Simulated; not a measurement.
# Ni8Tm2B2, RPBE: a self-consistent calculation at fixed positions

Program: an electronic-structure code (development build), plane waves with its own PAW datasets. The cell is strained, with displaced atoms. It was generated, and needn't be a real material.

## Input

Lengths are in Å, energies in eV and positions fractional. Keys for the starting density, mixing and convergence are left out.

```yaml
crystal:
  lattice:
    - [5.007905, 0.024424, -0.000849]
    - [-2.4828, 4.319403, 0.029848]
    - [-0.001185, 0.047379, 6.954941]
  atoms:
    - { symbol: Ni, position: [0.326389, 0.65188, 0.010922] }
    - { symbol: Ni, position: [0.709401, 0.319896, 0.997291] }
    - { symbol: Tm, position: [0.996344, 0.002546, 0.995775] }
    - { symbol: Ni, position: [0.468904, 0.022604, 0.30766] }
    - { symbol: Ni, position: [0.501808, 0.506423, 0.293799] }
    - { symbol: Ni, position: [0.987181, 0.49288, 0.285325] }
    - { symbol: Ni, position: [0.989262, 0.505337, 0.708875] }
    - { symbol: Ni, position: [0.546368, 0.553352, 0.722025] }
    - { symbol: Ni, position: [0.515623, 0.002517, 0.708552] }
    - { symbol: B, position: [0.358746, 0.650907, 0.479917] }
    - { symbol: B, position: [0.709, 0.373916, 0.521808] }
    - { symbol: Tm, position: [0.933954, 0.977426, 0.514945] }
kpoints:
  mp_grid: { grid: [4, 4, 3], shift: [0.5, 0.5, 0.5] }
magnetization:
  spin_polarized: false
scf:
  occupations: { method: fermi_dirac }
  lower_state_search: "off"
hamiltonian:
  pseudopotentials: { kind: paw }
  xc: rpbe
basis:
  ecutwfc: 420
```

## Result

- Free energy: -72921.2616 eV per cell, -6076.7718 eV per atom (its zero depends on the PAW datasets)
- Energy extrapolated to zero smearing: -72920.7645 eV per cell
- Valence electrons: 196
- k-points at the start of the run: 24
- Spin: not polarised

Electrons near each atom are the smooth valence density's integral over a sphere (radii in Å: Ni 1.38, Tm 1.40, B 1.15). The spheres may overlap, only waves up to 11 Å⁻¹ are summed, and the values aren't ionic charges.

| Atom | Electrons |
|---|---|
| Ni 1 | 17.67 |
| Ni 2 | 17.77 |
| Tm 3 | 20.92 |
| Ni 4 | 17.98 |
| Ni 5 | 18.23 |
| Ni 6 | 18.05 |
| Ni 7 | 18.24 |
| Ni 8 | 18.14 |
| Ni 9 | 18.08 |
| B 10 | 3.19 |
| B 11 | 3.28 |
| Tm 12 | 21.16 |

Long-wave Fourier components of the smooth valence density, as its integral over the cell times exp(-iG·r), in electrons:

| h k l | d, Å | Re | Im |
|---|---|---|---|
| 0 0 1 | 6.955 | 2.81 | 2.45 |
| 1 0 0 | 4.354 | -7.44 | 15.2 |
| 0 1 0 | 4.331 | -11.6 | 4.33 |
| 1 -1 0 | 4.317 | -14.2 | 5.05 |
| 1 0 1 | 3.701 | -9.27 | -4.51 |
| 0 1 1 | 3.699 | -13.8 | -0.77 |
| 1 -1 -1 | 3.680 | -2.92 | -0.42 |
| 1 0 -1 | 3.680 | 11.2 | -8.42 |
| 1 -1 1 | 3.656 | -11.0 | 2.73 |
| 0 1 -1 | 3.654 | -1.95 | -8.19 |
| 0 0 2 | 3.477 | -9.12 | 0.24 |
| 0 1 2 | 2.730 | 44.1 | -2.80 |
| 1 0 2 | 2.726 | 41.7 | -3.50 |
| 1 -1 -2 | 2.718 | 27.3 | 10.6 |

This state isn't known to be the ground state.
